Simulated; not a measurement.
# Cu2CdSnS4, PBEsol: a self-consistent calculation at fixed positions

Program: an electronic-structure code (development build), plane waves with its own PAW datasets. The cell is a known structure type with other elements put in, at an estimated volume. It was generated, and needn't be a real material.

## Input

Lengths are in Å, energies in eV and positions fractional. Keys for the starting density, mixing and convergence are left out.

```yaml
crystal:
  lattice:
    - [0.0, 5.641088, 0.0]
    - [5.641088, 0.0, 0.0]
    - [2.820544, 2.820544, -5.631331]
  atoms:
    - { symbol: Cu, position: [0.0, 0.0, 0.0] }
    - { symbol: Cu, position: [0.75, 0.25, 0.5] }
    - { symbol: Cd, position: [0.25, 0.75, 0.5] }
    - { symbol: Sn, position: [0.5, 0.5, 0.0] }
    - { symbol: S, position: [0.37161, 0.88441, 0.74358] }
    - { symbol: S, position: [0.11559, 0.11519, 0.25642] }
    - { symbol: S, position: [0.88481, 0.37201, 0.74358] }
    - { symbol: S, position: [0.62799, 0.62839, 0.25642] }
kpoints:
  mp_grid: { grid: [4, 4, 3], shift: [0.0, 0.0, 0.5] }
magnetization:
  spin_polarized: false
scf:
  occupations: { method: gaussian, width: 0.1167 }
  lower_state_search: "off"
hamiltonian:
  pseudopotentials: { kind: paw }
  xc: pbesol
basis:
  ecutwfc: 420
```

## Result

- Free energy: -30853.6963 eV per cell, -3856.7120 eV per atom (its zero depends on the PAW datasets)
- Energy extrapolated to zero smearing: -30853.6963 eV per cell
- Valence electrons: 96
- k-points at the start of the run: 26
- Spin: not polarised

Electrons near each atom are the smooth valence density's integral over a sphere (radii in Å: Cu 1.40, Cd 1.40, Sn 1.40, S 1.32). The spheres may overlap, only waves up to 11 Å⁻¹ are summed, and the values aren't ionic charges.

| Atom | Electrons |
|---|---|
| Cu 1 | 18.42 |
| Cu 2 | 18.42 |
| Cd 3 | 18.92 |
| Sn 4 | 12.16 |
| S 5 | 5.36 |
| S 6 | 5.36 |
| S 7 | 5.36 |
| S 8 | 5.36 |

Long-wave Fourier components of the smooth valence density, as its integral over the cell times exp(-iG·r), in electrons:

| h k l | d, Å | Re | Im |
|---|---|---|---|
| 0 0 1 | 5.631 | -6.75 | 0.00 |
| 0 1 0 | 5.044 | 6.55 | -0.07 |
| 0 1 1 | 5.044 | 6.55 | 0.07 |
| 1 0 0 | 5.044 | 6.55 | 0.07 |
| 1 0 1 | 5.044 | 6.55 | -0.07 |
| 1 1 1 | 3.989 | -5.85 | 0.00 |
| 1 -1 0 | 3.989 | -5.85 | 0.00 |
| 1 1 0 | 3.255 | 52.9 | -11.9 |
| 1 1 2 | 3.255 | 52.9 | 11.9 |
| 1 -1 1 | 3.255 | 52.9 | -11.9 |
| 1 -1 -1 | 3.255 | 52.9 | 11.9 |
| 0 1 2 | 3.125 | 6.22 | -1.06 |
| 0 1 -1 | 3.125 | 6.22 | 1.06 |
| 1 0 2 | 3.125 | 6.22 | 1.06 |

This state isn't known to be the ground state.
